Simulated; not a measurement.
# Cs2Hg4, r2SCAN: a self-consistent calculation at fixed positions

Program: an electronic-structure code (development build), plane waves with its own PAW datasets. The cell is a known structure type with other elements put in, at an estimated volume. It was generated, and needn't be a real material.

## Input

Lengths are in Å, energies in eV and positions fractional. Keys for the starting density, mixing and convergence are left out.

```yaml
crystal:
  lattice:
    - [0.0, 4.810318, 4.810318]
    - [4.810318, 0.0, 4.810318]
    - [4.810318, 4.810318, 0.0]
  atoms:
    - { symbol: Cs, position: [0.0, 0.0, 0.0] }
    - { symbol: Cs, position: [0.25, 0.25, 0.25] }
    - { symbol: Hg, position: [0.625, 0.625, 0.625] }
    - { symbol: Hg, position: [0.125, 0.625, 0.625] }
    - { symbol: Hg, position: [0.625, 0.625, 0.125] }
    - { symbol: Hg, position: [0.625, 0.125, 0.625] }
kpoints:
  mp_grid: { grid: [3, 3, 3], shift: [0.0, 0.0, 0.0] }
magnetization:
  spin_polarized: false
scf:
  occupations: { method: gaussian, width: 0.0172 }
  lower_state_search: "off"
hamiltonian:
  pseudopotentials: { kind: paw }
  xc: r2scan
basis:
  ecutwfc: 500
```

## Result

- Free energy: -66684.8006 eV per cell, -11114.1334 eV per atom (its zero depends on the PAW datasets)
- Energy extrapolated to zero smearing: -66684.7975 eV per cell
- Valence electrons: 98
- k-points at the start of the run: 4
- Spin: not polarised

Electrons near each atom are the smooth valence density's integral over a sphere (radii in Å: Cs 1.40, Hg 1.40). The spheres may overlap, only waves up to 11 Å⁻¹ are summed, and the values aren't ionic charges.

| Atom | Electrons |
|---|---|
| Cs 1 | 6.68 |
| Cs 2 | 6.68 |
| Hg 3 | 18.52 |
| Hg 4 | 18.52 |
| Hg 5 | 18.52 |
| Hg 6 | 18.52 |

Long-wave Fourier components of the smooth valence density, as its integral over the cell times exp(-iG·r), in electrons:

| h k l | d, Å | Re | Im |
|---|---|---|---|
| 0 0 1 | 5.554 | -18.3 | 18.3 |
| 0 1 0 | 5.554 | -18.3 | 18.3 |
| 1 0 0 | 5.554 | -18.3 | 18.3 |
| 1 1 1 | 5.554 | -18.3 | -18.3 |
| 0 1 -1 | 3.401 | 7.43 | 0.00 |
| 1 0 -1 | 3.401 | 7.43 | 0.00 |
| 1 1 2 | 3.401 | 7.43 | 0.00 |
| 1 2 1 | 3.401 | 7.43 | 0.00 |
| 1 -1 0 | 3.401 | 7.43 | 0.00 |
| 2 1 1 | 3.401 | 7.43 | 0.00 |
| 0 1 2 | 2.901 | 20.0 | 20.0 |
| 0 2 1 | 2.901 | 20.0 | 20.0 |
| 1 0 2 | 2.901 | 20.0 | 20.0 |
| 1 2 2 | 2.901 | 20.0 | -20.0 |

This state isn't known to be the ground state.
